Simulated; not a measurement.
# H8N4Na4, PBE: a self-consistent calculation at fixed positions

Program: an electronic-structure code (development build), plane waves with its own PAW datasets. The cell is strained, with displaced atoms. It was generated, and needn't be a real material.

## Input

Lengths are in Å, energies in eV and positions fractional. Keys for the starting density, mixing and convergence are left out.

```yaml
crystal:
  lattice:
    - [-4.577821, 0.024301, 4.065881]
    - [4.531125, -0.09988, 4.014041]
    - [-0.095895, 5.369006, 3.990944]
  atoms:
    - { symbol: H, position: [0.334537, 0.400178, 0.891112] }
    - { symbol: H, position: [0.301527, 0.223899, 0.1106] }
    - { symbol: H, position: [0.595354, 0.668719, 0.115873] }
    - { symbol: H, position: [0.778491, 0.705494, 0.88992] }
    - { symbol: H, position: [0.413567, 0.840935, 0.620421] }
    - { symbol: H, position: [0.44363, 0.02364, 0.396667] }
    - { symbol: H, position: [0.173766, 0.585432, 0.377118] }
    - { symbol: H, position: [0.965747, 0.547427, 0.616775] }
    - { symbol: "N", position: [0.230979, 0.242283, 0.997991] }
    - { symbol: "N", position: [0.770737, 0.764035, 0.995353] }
    - { symbol: "N", position: [0.514261, 0.00918, 0.50172] }
    - { symbol: "N", position: [0.983776, 0.483852, 0.497302] }
    - { symbol: Na, position: [0.856536, 0.859001, 0.289791] }
    - { symbol: Na, position: [0.15083, 0.154421, 0.703498] }
    - { symbol: Na, position: [0.903105, 0.397056, 0.209843] }
    - { symbol: Na, position: [0.613319, 0.103717, 0.779695] }
kpoints:
  mp_grid: { grid: [4, 4, 4], shift: [0.0, 0.0, 0.0] }
magnetization:
  spin_polarized: false
scf:
  occupations: { method: tetrahedron }
  lower_state_search: "off"
hamiltonian:
  pseudopotentials: { kind: paw }
  xc: pbe
basis:
  ecutwfc: 420
```

## Result

- Free energy: -7612.5096 eV per cell, -475.7818 eV per atom (its zero depends on the PAW datasets)
- Valence electrons: 64
- k-points at the start of the run: 36
- Spin: not polarised

Electrons near each atom are the smooth valence density's integral over a sphere (radii in Å: H 0.66, N 1.02, Na 1.40). The spheres may overlap, only waves up to 11 Å⁻¹ are summed, and the values aren't ionic charges.

| Atom | Electrons |
|---|---|
| H 1 | 1.25 |
| H 2 | 1.03 |
| H 3 | 1.08 |
| H 4 | 1.27 |
| H 5 | 1.12 |
| H 6 | 1.12 |
| H 7 | 0.95 |
| H 8 | 1.05 |
| N 9 | 5.40 |
| N 10 | 5.43 |
| N 11 | 5.39 |
| N 12 | 5.25 |
| Na 13 | 8.33 |
| Na 14 | 8.33 |
| Na 15 | 8.35 |
| Na 16 | 8.33 |

Long-wave Fourier components of the smooth valence density, as its integral over the cell times exp(-iG·r), in electrons:

| h k l | d, Å | Re | Im |
|---|---|---|---|
| 0 0 1 | 5.405 | -0.69 | 0.19 |
| 0 1 0 | 5.324 | 8.90 | -9.42 |
| 1 0 1 | 5.308 | 9.31 | -9.81 |
| 1 0 0 | 5.289 | 9.84 | 9.03 |
| 0 1 1 | 5.182 | 8.59 | 9.67 |
| 1 -1 0 | 4.553 | 0.08 | 1.27 |
| 1 1 1 | 4.039 | -0.11 | -0.01 |
| 1 -1 1 | 3.530 | 12.8 | 0.02 |
| 1 -1 -1 | 3.436 | 12.7 | 0.08 |
| 1 1 0 | 3.265 | -25.2 | 0.39 |
| 1 1 2 | 3.207 | -23.6 | -0.23 |
| 0 1 -1 | 3.134 | -12.7 | -11.2 |
| 1 0 2 | 3.105 | -11.7 | -11.4 |
| 1 0 -1 | 3.094 | -10.5 | 12.2 |

This state isn't known to be the ground state.
